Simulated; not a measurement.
# B4V4Er4, PBE: a self-consistent calculation at fixed positions

Program: an electronic-structure code (development build), plane waves with its own PAW datasets. The cell is a known structure type with other elements put in, at an estimated volume. It was generated, and needn't be a real material.

## Input

Lengths are in Å, energies in eV and positions fractional. Keys for the starting density, mixing and convergence are left out.

```yaml
crystal:
  lattice:
    - [1.94946831, 3.37657919, 0.0]
    - [-1.94946831, 3.37657919, 6.89230744]
    - [3.89893663, 0.0, 6.89230744]
  atoms:
    - { symbol: B, position: [0.125, 0.5417, 0.2083], spin: 0.6 }
    - { symbol: B, position: [0.625, 0.0417, 0.7083], spin: 0.6 }
    - { symbol: B, position: [0.37495, 0.95835, 0.29165], spin: 0.6 }
    - { symbol: B, position: [0.87495, 0.45835, 0.79165], spin: 0.6 }
    - { symbol: V, position: [0.375, 0.2917, 0.9583], spin: 0.0 }
    - { symbol: V, position: [0.875, 0.7917, 0.4583], spin: 0.0 }
    - { symbol: V, position: [0.12495, 0.20835, 0.54165], spin: 0.0 }
    - { symbol: V, position: [0.62495, 0.70835, 0.04165], spin: 0.0 }
    - { symbol: Er, position: [0.0, 0.0, 0.0], spin: 5.0 }
    - { symbol: Er, position: [0.5, 0.5, 0.5], spin: 5.0 }
    - { symbol: Er, position: [0.25, 0.75, 0.75], spin: 5.0 }
    - { symbol: Er, position: [0.75, 0.25, 0.25], spin: 5.0 }
kpoints:
  mp_grid: { grid: [5, 3, 3], shift: [0.0, 0.5, 0.5] }
magnetization:
  spin_polarized: true
scf:
  occupations: { method: fermi_dirac, width: 0.1203 }
  lower_state_search: "off"
hamiltonian:
  pseudopotentials: { kind: paw }
  xc: pbe
basis:
  ecutwfc: 420
```

## Result

- Free energy: -60619.4401 eV per cell, -5051.6200 eV per atom (its zero depends on the PAW datasets)
- Valence electrons: 152
- Spin: collinear
- Total spin moment of the cell: about 2.5 μB

Electrons near each atom are the smooth valence density's integral over a sphere (radii in Å: B 1.15, V 1.40, Er 1.40). The spheres may overlap, only waves up to 11 Å⁻¹ are summed, and the values aren't ionic charges. The spin moments are the program's own, from other spheres that don't overlap.

| Atom | Electrons | Spin moment, μB |
|---|---|---|
| B 1 | 2.75 | 0.10 |
| B 2 | 2.75 | 0.10 |
| B 3 | 2.75 | 0.10 |
| B 4 | 2.75 | 0.10 |
| V 5 | 12.40 | -1.41 |
| V 6 | 12.40 | -1.41 |
| V 7 | 12.40 | -1.41 |
| V 8 | 12.40 | -1.41 |
| Er 9 | 20.18 | 2.48 |
| Er 10 | 20.18 | 2.48 |
| Er 11 | 20.18 | 2.48 |
| Er 12 | 20.18 | 2.48 |

Long-wave Fourier components of the smooth valence density, as its integral over the cell times exp(-iG·r), in electrons:

| h k l | d, Å | Re | Im |
|---|---|---|---|
| 0 2 2 | 3.446 | 19.2 | 0.00 |
| 1 1 0 | 3.377 | 40.9 | 0.00 |
| 0 1 -1 | 3.377 | 40.9 | 0.01 |
| 1 0 1 | 3.377 | 40.9 | -0.01 |
| 1 0 -1 | 3.032 | -24.1 | 0.00 |
| 1 2 1 | 3.032 | 24.1 | 0.00 |
| 0 0 2 | 3.032 | 24.1 | 0.01 |
| 0 2 0 | 3.032 | -24.1 | 0.01 |
| 1 -1 0 | 3.032 | 24.1 | 0.01 |
| 1 1 2 | 3.032 | -24.1 | -0.01 |
| 1 3 2 | 2.412 | 64.7 | 0.00 |
| 1 -1 -2 | 2.412 | 64.7 | 0.00 |
| 0 3 1 | 2.412 | 64.7 | -0.01 |
| 0 1 3 | 2.412 | 64.7 | 0.01 |

A later search on this cell and these settings reached a state 8.0 meV per atom lower, so the state above isn't the ground state. An open f shell has many self-consistent states, and a run often ends in a higher one.
